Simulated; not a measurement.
# Ce3Rh4Sb4, r2SCAN: a self-consistent calculation at fixed positions

Program: an electronic-structure code (development build), plane waves with its own PAW datasets. The cell is a crystal's, with a point defect. It was generated, and needn't be a real material.

## Input

Lengths are in Å, energies in eV and positions fractional. Keys for the starting density, mixing and convergence are left out.

```yaml
crystal:
  lattice:
    - [7.539796, 0.029046, 0.00498]
    - [0.0181, 4.686088, -0.007692]
    - [0.005286, -0.0131, 7.991108]
  atoms:
    - { symbol: Ce, position: [0.481985, 0.757557, 0.21194] }
    - { symbol: Ce, position: [0.515641, 0.259034, 0.80793] }
    - { symbol: Ce, position: [0.994824, 0.755899, 0.28068] }
    - { symbol: Rh, position: [0.313468, 0.246429, 0.405725] }
    - { symbol: Rh, position: [0.182345, 0.744477, 0.912252] }
    - { symbol: Rh, position: [0.81809, 0.264949, 0.097829] }
    - { symbol: Rh, position: [0.690245, 0.774789, 0.599769] }
    - { symbol: Sb, position: [0.179236, 0.233335, 0.084601] }
    - { symbol: Sb, position: [0.308242, 0.75497, 0.605255] }
    - { symbol: Sb, position: [0.698848, 0.255036, 0.401715] }
    - { symbol: Sb, position: [0.826165, 0.7127, 0.950266] }
kpoints:
  mp_grid: { grid: [3, 4, 3], shift: [0.0, 0.5, 0.0] }
magnetization:
  spin_polarized: false
scf:
  occupations: { method: fermi_dirac }
  lower_state_search: standard
hamiltonian:
  pseudopotentials: { kind: paw }
  xc: r2scan
basis:
  ecutwfc: 500
```

## Result

- Free energy: -71433.9155 eV per cell, -6493.9923 eV per atom (its zero depends on the PAW datasets)
- Energy extrapolated to zero smearing: -71433.5960 eV per cell
- Valence electrons: 164
- k-points at the start of the run: 18
- Spin: not polarised

Electrons near each atom are the smooth valence density's integral over a sphere (radii in Å: Ce 1.40, Rh 1.40, Sb 1.40). The spheres may overlap, only waves up to 11 Å⁻¹ are summed, and the values aren't ionic charges.

| Atom | Electrons |
|---|---|
| Ce 1 | 9.27 |
| Ce 2 | 9.22 |
| Ce 3 | 9.34 |
| Rh 4 | 16.16 |
| Rh 5 | 16.25 |
| Rh 6 | 16.48 |
| Rh 7 | 16.09 |
| Sb 8 | 13.28 |
| Sb 9 | 13.18 |
| Sb 10 | 13.22 |
| Sb 11 | 13.33 |

Long-wave Fourier components of the smooth valence density, as its integral over the cell times exp(-iG·r), in electrons:

| h k l | d, Å | Re | Im |
|---|---|---|---|
| 0 0 1 | 7.991 | 7.41 | -13.0 |
| 1 0 0 | 7.540 | -5.80 | 0.30 |
| 1 0 1 | 5.488 | 32.0 | -9.77 |
| 1 0 -1 | 5.480 | 26.9 | 9.91 |
| 0 1 0 | 4.686 | -0.59 | 7.28 |
| 0 1 -1 | 4.048 | 26.8 | 0.26 |
| 0 1 1 | 4.036 | -36.4 | -0.46 |
| 0 0 2 | 3.995 | 22.2 | -0.67 |
| 1 1 0 | 3.994 | 0.29 | 3.57 |
| 1 -1 0 | 3.966 | -4.07 | -9.67 |
| 2 0 0 | 3.770 | -45.0 | 2.24 |
| 1 1 -1 | 3.575 | 12.3 | -4.68 |
| 1 1 1 | 3.570 | -1.40 | -2.88 |
| 1 -1 1 | 3.558 | -3.26 | -6.31 |

This state isn't known to be the ground state.
